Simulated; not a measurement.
# Sb4Ag2Tb2, PBE: a self-consistent calculation at fixed positions

Program: an electronic-structure code (development build), plane waves with its own PAW datasets. The cell is a known structure type with other elements put in, then strained and with its atoms displaced. It was generated, and needn't be a real material.

## Input

Lengths are in Å, energies in eV and positions fractional. Keys for the starting density, mixing and convergence are left out.

```yaml
crystal:
  lattice:
    - [4.360922, -0.040957, -0.009551]
    - [-0.040957, 4.529061, -0.004373]
    - [-0.023465, -0.010743, 10.953593]
  atoms:
    - { symbol: Sb, position: [0.76053, 0.257957, 0.998599] }
    - { symbol: Sb, position: [0.24088, 0.744256, 0.003494] }
    - { symbol: Ag, position: [0.751482, 0.245599, 0.497869] }
    - { symbol: Ag, position: [0.247774, 0.736413, 0.501031] }
    - { symbol: Sb, position: [0.249235, 0.270365, 0.672637] }
    - { symbol: Sb, position: [0.757546, 0.757682, 0.324215] }
    - { symbol: Tb, position: [0.243779, 0.248204, 0.238054] }
    - { symbol: Tb, position: [0.750999, 0.745047, 0.763135] }
kpoints:
  mp_grid: { grid: [4, 4, 2], shift: [0.5, 0.0, 0.5] }
magnetization:
  spin_polarized: false
scf:
  occupations: { method: fermi_dirac }
  lower_state_search: "off"
hamiltonian:
  pseudopotentials: { kind: paw }
  xc: pbe
basis:
  ecutwfc: 420
```

## Result

- Free energy: -61001.2648 eV per cell, -7625.1581 eV per atom (its zero depends on the PAW datasets)
- Energy extrapolated to zero smearing: -61000.4098 eV per cell
- Valence electrons: 136
- k-points at the start of the run: 16
- Spin: not polarised

Electrons near each atom are the smooth valence density's integral over a sphere (radii in Å: Sb 1.40, Ag 1.40, Tb 1.40). The spheres may overlap, only waves up to 11 Å⁻¹ are summed, and the values aren't ionic charges.

| Atom | Electrons |
|---|---|
| Sb 1 | 13.04 |
| Sb 2 | 13.04 |
| Ag 3 | 18.01 |
| Ag 4 | 18.02 |
| Sb 5 | 13.14 |
| Sb 6 | 13.13 |
| Tb 7 | 16.78 |
| Tb 8 | 16.78 |

Long-wave Fourier components of the smooth valence density, as its integral over the cell times exp(-iG·r), in electrons:

| h k l | d, Å | Re | Im |
|---|---|---|---|
| 0 0 1 | 10.954 | -18.4 | -0.46 |
| 0 0 2 | 5.477 | 12.2 | -0.15 |
| 0 1 0 | 4.529 | -3.12 | 0.02 |
| 1 0 0 | 4.360 | 3.03 | -0.01 |
| 0 1 -1 | 4.188 | 8.90 | 2.69 |
| 0 1 1 | 4.182 | -8.26 | -2.05 |
| 1 0 -1 | 4.057 | 9.29 | 1.19 |
| 1 0 1 | 4.045 | -7.69 | -0.59 |
| 0 0 3 | 3.651 | 5.92 | -0.02 |
| 0 1 -2 | 3.493 | 18.1 | -1.75 |
| 0 1 2 | 3.486 | -20.0 | 1.02 |
| 1 0 -2 | 3.418 | 21.8 | -0.55 |
| 1 0 2 | 3.404 | -20.4 | -0.02 |
| 1 -1 0 | 3.170 | -2.17 | 2.50 |

This state isn't known to be the ground state.
